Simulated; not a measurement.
# Cm2As2, LDA: a self-consistent calculation at fixed positions

Program: an electronic-structure code (development build), plane waves with its own PAW datasets. The cell is a known structure type with other elements put in, at an estimated volume. It was generated, and needn't be a real material.

## Input

Lengths are in Å, energies in eV and positions fractional. Keys for the starting density, mixing and convergence are left out.

```yaml
crystal:
  lattice:
    - [3.00321314, 3.00321314, 0.0]
    - [-3.00321314, 3.00321314, 0.0]
    - [0.0, 0.0, 6.00642628]
  symmetry: { detect: false, time_reversal: true }
  atoms:
    - { symbol: Cm, position: [0.0, 0.0, 0.0], spin: 7.0 }
    - { symbol: Cm, position: [0.5, 0.5, 0.5], spin: -7.0 }
    - { symbol: As, position: [0.0, 0.0, 0.5] }
    - { symbol: As, position: [0.5, 0.5, 0.0] }
kpoints:
  mp_grid: { grid: [4, 4, 3], shift: [0.5, 0.5, 0.5] }
magnetization:
  spin_polarized: true
scf:
  occupations: { method: fermi_dirac, width: 0.0104 }
hamiltonian:
  pseudopotentials: { kind: paw }
  xc: lda
basis:
  ecutwfc: 420
```

## Result

- Free energy: -41115.6407 eV per cell, -10278.9102 eV per atom (its zero depends on the PAW datasets)
- Energy extrapolated to zero smearing: -41115.6407 eV per cell
- Valence electrons: 66
- k-points at the start of the run: 24
- Spin: collinear
- Total spin moment of the cell: about 0.0 μB

Electrons near each atom are the smooth valence density's integral over a sphere (radii in Å: Cm 1.40, As 1.40). The spheres may overlap, only waves up to 11 Å⁻¹ are summed, and the values aren't ionic charges. The spin moments are the program's own, from other spheres that don't overlap.

| Atom | Electrons | Spin moment, μB |
|---|---|---|
| Cm 1 | 15.30 | 6.66 |
| Cm 2 | 15.30 | -6.66 |
| As 3 | 14.19 | 0.03 |
| As 4 | 14.19 | -0.03 |

Long-wave Fourier components of the smooth valence density, as its integral over the cell times exp(-iG·r), in electrons:

| h k l | d, Å | Re | Im |
|---|---|---|---|
| 0 1 1 | 3.468 | -0.33 | 0.00 |
| 0 1 -1 | 3.468 | -0.33 | 0.00 |
| 1 0 1 | 3.468 | -0.33 | 0.00 |
| 1 0 -1 | 3.468 | -0.33 | 0.00 |
| 0 0 2 | 3.003 | 39.3 | 0.00 |
| 1 1 0 | 3.003 | 39.3 | 0.00 |
| 1 -1 0 | 3.003 | 39.3 | 0.00 |
| 0 2 0 | 2.124 | 27.3 | 0.00 |
| 1 1 2 | 2.124 | 27.3 | 0.00 |
| 1 1 -2 | 2.124 | 27.3 | 0.00 |
| 1 -1 2 | 2.124 | 27.3 | 0.00 |
| 1 -1 -2 | 2.124 | 27.3 | 0.00 |
| 2 0 0 | 2.124 | 27.3 | 0.00 |
| 0 1 3 | 1.811 | -3.69 | 0.00 |

This state isn't known to be the ground state. An open f shell has many self-consistent states, and a run often ends in a higher one.
